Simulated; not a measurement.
# Ba2Hg2Se8Ge2, r2SCAN: a self-consistent calculation at fixed positions

Program: an electronic-structure code (development build), plane waves with its own PAW datasets. The cell is a crystal's, with a point defect. It was generated, and needn't be a real material.

## Input

Lengths are in Å, energies in eV and positions fractional. Keys for the starting density, mixing and convergence are left out.

```yaml
crystal:
  lattice:
    - [-10.919762, -0.012102, 0.092884]
    - [-0.033515, -5.392828, 3.344345]
    - [-0.021652, 5.363792, 3.296423]
  atoms:
    - { symbol: Ba, position: [0.998929, 0.002279, 0.001085] }
    - { symbol: Ba, position: [0.496612, 0.000282, 0.993855] }
    - { symbol: Hg, position: [0.754239, 0.598788, 0.258626] }
    - { symbol: Se, position: [0.259368, 0.242412, 0.602505] }
    - { symbol: Ge, position: [0.756582, 0.257791, 0.683209] }
    - { symbol: Ge, position: [0.243985, 0.711325, 0.26627] }
    - { symbol: Se, position: [0.416377, 0.933479, 0.467996] }
    - { symbol: Se, position: [0.584901, 0.455149, 0.908189] }
    - { symbol: Se, position: [0.093124, 0.918996, 0.462124] }
    - { symbol: Se, position: [0.917005, 0.455212, 0.903882] }
    - { symbol: Se, position: [0.752086, 0.897382, 0.688893] }
    - { symbol: Se, position: [0.259329, 0.711428, 0.909316] }
    - { symbol: Hg, position: [0.749177, 0.190217, 0.311954] }
    - { symbol: Se, position: [0.239103, 0.306609, 0.163098] }
kpoints:
  mp_grid: { grid: [2, 3, 3], shift: [0.5, 0.0, 0.5] }
magnetization:
  spin_polarized: false
scf:
  occupations: { method: fermi_dirac }
  lower_state_search: "off"
hamiltonian:
  pseudopotentials: { kind: paw }
  xc: r2scan
total_charge: 1
basis:
  ecutwfc: 500
```

## Result

- Free energy: -92030.4484 eV per cell, -6573.6035 eV per atom (its zero depends on the PAW datasets)
- Energy extrapolated to zero smearing: -92030.3342 eV per cell
- Valence electrons: 215
- k-points at the start of the run: 9
- Spin: not polarised

Electrons near each atom are the smooth valence density's integral over a sphere (radii in Å: Ba 1.40, Hg 1.40, Se 1.40, Ge 1.40). The spheres may overlap, only waves up to 11 Å⁻¹ are summed, and the values aren't ionic charges.

| Atom | Electrons |
|---|---|
| Ba 1 | 7.34 |
| Ba 2 | 7.36 |
| Hg 3 | 18.66 |
| Se 4 | 14.79 |
| Ge 5 | 13.67 |
| Ge 6 | 13.53 |
| Se 7 | 15.06 |
| Se 8 | 15.07 |
| Se 9 | 15.25 |
| Se 10 | 15.13 |
| Se 11 | 15.15 |
| Se 12 | 15.14 |
| Hg 13 | 18.84 |
| Se 14 | 14.98 |

Long-wave Fourier components of the smooth valence density, as its integral over the cell times exp(-iG·r), in electrons:

| h k l | d, Å | Re | Im |
|---|---|---|---|
| 1 0 0 | 10.919 | 0.53 | 6.70 |
| 0 1 0 | 5.672 | 4.37 | -6.78 |
| 0 0 1 | 5.628 | -0.83 | -6.98 |
| 2 0 0 | 5.459 | -74.3 | 1.98 |
| 0 1 -1 | 5.378 | -51.4 | -0.42 |
| 1 1 0 | 5.066 | 16.7 | -12.9 |
| 1 0 1 | 5.029 | -10.0 | -0.57 |
| 1 -1 0 | 5.002 | -19.6 | -13.2 |
| 1 0 -1 | 4.976 | 11.0 | 3.91 |
| 1 1 -1 | 4.829 | 11.6 | 0.93 |
| 1 -1 1 | 4.821 | -11.0 | 6.17 |
| 2 1 0 | 3.964 | 15.2 | 11.7 |
| 2 0 1 | 3.945 | 14.0 | 18.6 |
| 2 -1 0 | 3.904 | 14.0 | -11.0 |

This state isn't known to be the ground state.
